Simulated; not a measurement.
# SeYb, r2SCAN: a self-consistent calculation at fixed positions

Program: an electronic-structure code (development build), plane waves with its own PAW datasets. The cell is a known structure type with other elements put in, then strained and with its atoms displaced. It was generated, and needn't be a real material.

## Input

Lengths are in Å, energies in eV and positions fractional. Keys for the starting density, mixing and convergence are left out.

```yaml
crystal:
  lattice:
    - [0.199137, 3.089426, 2.94136]
    - [3.235561, 0.054543, 3.085955]
    - [3.179517, 3.177976, 0.110588]
  atoms:
    - { symbol: Se, position: [0.439813, 0.483839, 0.560013] }
    - { symbol: Yb, position: [0.931325, 0.008066, 0.020417] }
kpoints:
  mp_grid: { grid: [5, 5, 5], shift: [0.0, 0.5, 0.5] }
magnetization:
  spin_polarized: false
scf:
  occupations: { method: fermi_dirac, width: 0.0298 }
  lower_state_search: standard
hamiltonian:
  pseudopotentials: { kind: paw }
  xc: r2scan
basis:
  ecutwfc: 500
```

## Result

- Free energy: -19288.2491 eV per cell, -9644.1245 eV per atom (its zero depends on the PAW datasets)
- Energy extrapolated to zero smearing: -19288.2481 eV per cell
- Valence electrons: 40
- k-points at the start of the run: 63
- Spin: not polarised

Electrons near each atom are the smooth valence density's integral over a sphere (radii in Å: Se 1.40, Yb 1.40). The spheres may overlap, only waves up to 11 Å⁻¹ are summed, and the values aren't ionic charges.

| Atom | Electrons |
|---|---|
| Se 1 | 15.13 |
| Yb 2 | 22.00 |

Long-wave Fourier components of the smooth valence density, as its integral over the cell times exp(-iG·r), in electrons:

| h k l | d, Å | Re | Im |
|---|---|---|---|
| 1 1 1 | 3.665 | 5.41 | 3.31 |
| 0 1 0 | 3.586 | 5.94 | -2.16 |
| 0 0 1 | 3.489 | 6.57 | 2.15 |
| 1 0 0 | 3.360 | 5.04 | 3.01 |
| 1 0 1 | 3.104 | 27.3 | 5.04 |
| 0 1 1 | 3.097 | 27.3 | -6.04 |
| 1 1 0 | 2.950 | 24.8 | 11.1 |
| 1 1 2 | 2.245 | 21.7 | -0.68 |
| 1 2 1 | 2.232 | 21.5 | 4.43 |
| 0 1 -1 | 2.154 | 20.3 | 4.83 |
| 1 -1 0 | 2.143 | 19.4 | 8.24 |
| 2 1 1 | 2.123 | 17.2 | 11.9 |
| 1 0 -1 | 2.051 | 16.2 | 12.0 |
| 1 2 2 | 1.929 | 4.24 | 2.13 |

This state isn't known to be the ground state.
